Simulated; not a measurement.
# Y2Ru4Ag2, a composed functional: a self-consistent calculation at fixed positions

Program: an electronic-structure code (development build), plane waves with its own PAW datasets. The cell is a known structure type with other elements put in, at an estimated volume. It was generated, and needn't be a real material.

## Input

Lengths are in Å, energies in eV and positions fractional. Keys for the starting density, mixing and convergence are left out.

```yaml
crystal:
  lattice:
    - [3.786726, 0.0, 0.0]
    - [0.0, 3.786726, 0.0]
    - [0.0, 0.0, 9.623621]
  atoms:
    - { symbol: "Y", position: [0.25, 0.25, 0.23757] }
    - { symbol: "Y", position: [0.75, 0.75, 0.76243] }
    - { symbol: Ru, position: [0.75, 0.25, 0.0] }
    - { symbol: Ru, position: [0.25, 0.75, 0.0] }
    - { symbol: Ru, position: [0.75, 0.75, 0.33914] }
    - { symbol: Ru, position: [0.25, 0.25, 0.66086] }
    - { symbol: Ag, position: [0.75, 0.25, 0.5] }
    - { symbol: Ag, position: [0.25, 0.75, 0.5] }
kpoints:
  mp_grid: { grid: [4, 4, 1], shift: [0, 0, 0] }
magnetization:
  spin_polarized: false
scf:
  occupations: { method: gaussian, width: 0.0136 }
hamiltonian:
  pseudopotentials: { kind: paw }
  xc: { exchange: pbesol, correlation: pbesol, exx: { coeff: 0.443 } }
basis:
  ecutwfc: 420
```

## Result

The hybrid ran on the mesh above. Its free energy and density were then corrected to a 5×5×2 mesh, by adding the change that a PBEsol run showed between the two meshes.

- Free energy: -46166.1981 eV per cell, -5770.7748 eV per atom (its zero depends on the PAW datasets)
- Valence electrons: 124
- k-points at the start of the run: 6
- Spin: not polarised

Electrons near each atom are the smooth valence density's integral over a sphere (radii in Å: Y 1.40, Ru 1.40, Ag 1.40). The spheres may overlap, only waves up to 11 Å⁻¹ are summed, and the values aren't ionic charges.

| Atom | Electrons |
|---|---|
| Y 1 | 9.01 |
| Y 2 | 9.01 |
| Ru 3 | 15.07 |
| Ru 4 | 15.07 |
| Ru 5 | 15.53 |
| Ru 6 | 15.53 |
| Ag 7 | 18.87 |
| Ag 8 | 18.87 |

Long-wave Fourier components of the smooth valence density, as its integral over the cell times exp(-iG·r), in electrons:

| h k l | d, Å | Re | Im |
|---|---|---|---|
| 0 0 1 | 9.624 | -20.5 | 0.00 |
| 0 0 2 | 4.812 | 31.1 | 0.00 |
| 0 1 1 | 3.524 | 6.40 | 0.00 |
| 0 1 -1 | 3.524 | -6.40 | 0.00 |
| 1 0 1 | 3.524 | 6.40 | 0.00 |
| 1 0 -1 | 3.524 | -6.40 | 0.00 |
| 0 0 3 | 3.208 | 11.7 | 0.00 |
| 0 1 2 | 2.976 | -19.0 | 0.00 |
| 0 1 -2 | 2.976 | 19.0 | 0.00 |
| 1 0 2 | 2.976 | -19.0 | 0.00 |
| 1 0 -2 | 2.976 | 19.0 | 0.00 |
| 1 1 0 | 2.678 | 14.0 | 0.00 |
| 1 -1 0 | 2.678 | -14.0 | 0.00 |
| 1 1 1 | 2.580 | 2.32 | 0.00 |

This state isn't known to be the ground state.
